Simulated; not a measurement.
# Lu4K3O9, LDA: a self-consistent calculation at fixed positions

Program: an electronic-structure code (development build), plane waves with its own PAW datasets. The cell is disordered. It was generated, and needn't be a real material.

## Input

Lengths are in Å, energies in eV and positions fractional. Keys for the starting density, mixing and convergence are left out.

```yaml
crystal:
  lattice:
    - [6.301569, -0.060849, 0.360783]
    - [0.398928, 7.514934, 1.047279]
    - [1.62737, -1.100043, 5.780144]
  atoms:
    - { symbol: Lu, position: [0.52599, 0.873172, 0.233181] }
    - { symbol: K, position: [0.194373, 0.299742, 0.466804] }
    - { symbol: Lu, position: [0.798683, 0.807938, 0.696103] }
    - { symbol: K, position: [0.691387, 0.44938, 0.447731] }
    - { symbol: Lu, position: [0.015844, 0.974269, 0.208921] }
    - { symbol: Lu, position: [0.324062, 0.646724, 0.908942] }
    - { symbol: K, position: [0.412349, 0.207384, 0.890392] }
    - { symbol: O, position: [0.706207, 0.485878, 0.870894] }
    - { symbol: O, position: [0.714877, 0.274663, 0.068363] }
    - { symbol: O, position: [0.948047, 0.660793, 0.193284] }
    - { symbol: O, position: [0.004023, 0.480197, 0.890701] }
    - { symbol: O, position: [0.50502, 0.471984, 0.136474] }
    - { symbol: O, position: [0.795785, 0.117845, 0.597374] }
    - { symbol: O, position: [0.980941, 0.278494, 0.098058] }
    - { symbol: O, position: [0.22411, 0.984122, 0.583371] }
    - { symbol: O, position: [0.247637, 0.757997, 0.568454] }
kpoints:
  mp_grid: { grid: [3, 3, 3], shift: [0.5, 0.0, 0.0] }
magnetization:
  spin_polarized: false
scf:
  occupations: { method: fermi_dirac }
  lower_state_search: "off"
hamiltonian:
  pseudopotentials: { kind: paw }
  xc: lda
basis:
  ecutwfc: 420
```

## Result

- Free energy: -67443.6730 eV per cell, -4215.2296 eV per atom (its zero depends on the PAW datasets)
- Energy extrapolated to zero smearing: -67443.5115 eV per cell
- Valence electrons: 181
- k-points at the start of the run: 14
- Spin: not polarised

Electrons near each atom are the smooth valence density's integral over a sphere (radii in Å: Lu 1.40, K 1.40, O 0.95). The spheres may overlap, only waves up to 11 Å⁻¹ are summed, and the values aren't ionic charges.

| Atom | Electrons |
|---|---|
| Lu 1 | 22.80 |
| K 2 | 7.88 |
| Lu 3 | 22.74 |
| K 4 | 7.98 |
| Lu 5 | 22.84 |
| Lu 6 | 22.87 |
| K 7 | 7.96 |
| O 8 | 5.36 |
| O 9 | 5.32 |
| O 10 | 5.42 |
| O 11 | 5.33 |
| O 12 | 5.44 |
| O 13 | 5.44 |
| O 14 | 5.39 |
| O 15 | 5.41 |
| O 16 | 5.44 |

Long-wave Fourier components of the smooth valence density, as its integral over the cell times exp(-iG·r), in electrons:

| h k l | d, Å | Re | Im |
|---|---|---|---|
| 0 1 0 | 7.578 | 13.6 | 36.1 |
| 1 0 0 | 5.963 | 1.29 | 6.54 |
| 0 0 1 | 5.772 | 19.5 | -8.78 |
| 1 0 1 | 5.045 | -10.8 | -12.7 |
| 1 1 0 | 4.842 | 14.9 | -4.08 |
| 0 1 -1 | 4.713 | -10.3 | 27.1 |
| 1 -1 0 | 4.545 | 12.7 | 14.1 |
| 0 1 1 | 4.479 | -26.4 | -22.5 |
| 1 1 1 | 4.216 | -5.17 | -6.45 |
| 1 -1 1 | 4.182 | -11.3 | 11.6 |
| 0 2 0 | 3.789 | -3.79 | 22.4 |
| 1 0 -1 | 3.604 | -5.98 | -7.92 |
| 1 1 -1 | 3.350 | 36.8 | 10.0 |
| 1 2 0 | 3.297 | -15.0 | -3.27 |

This state isn't known to be the ground state.
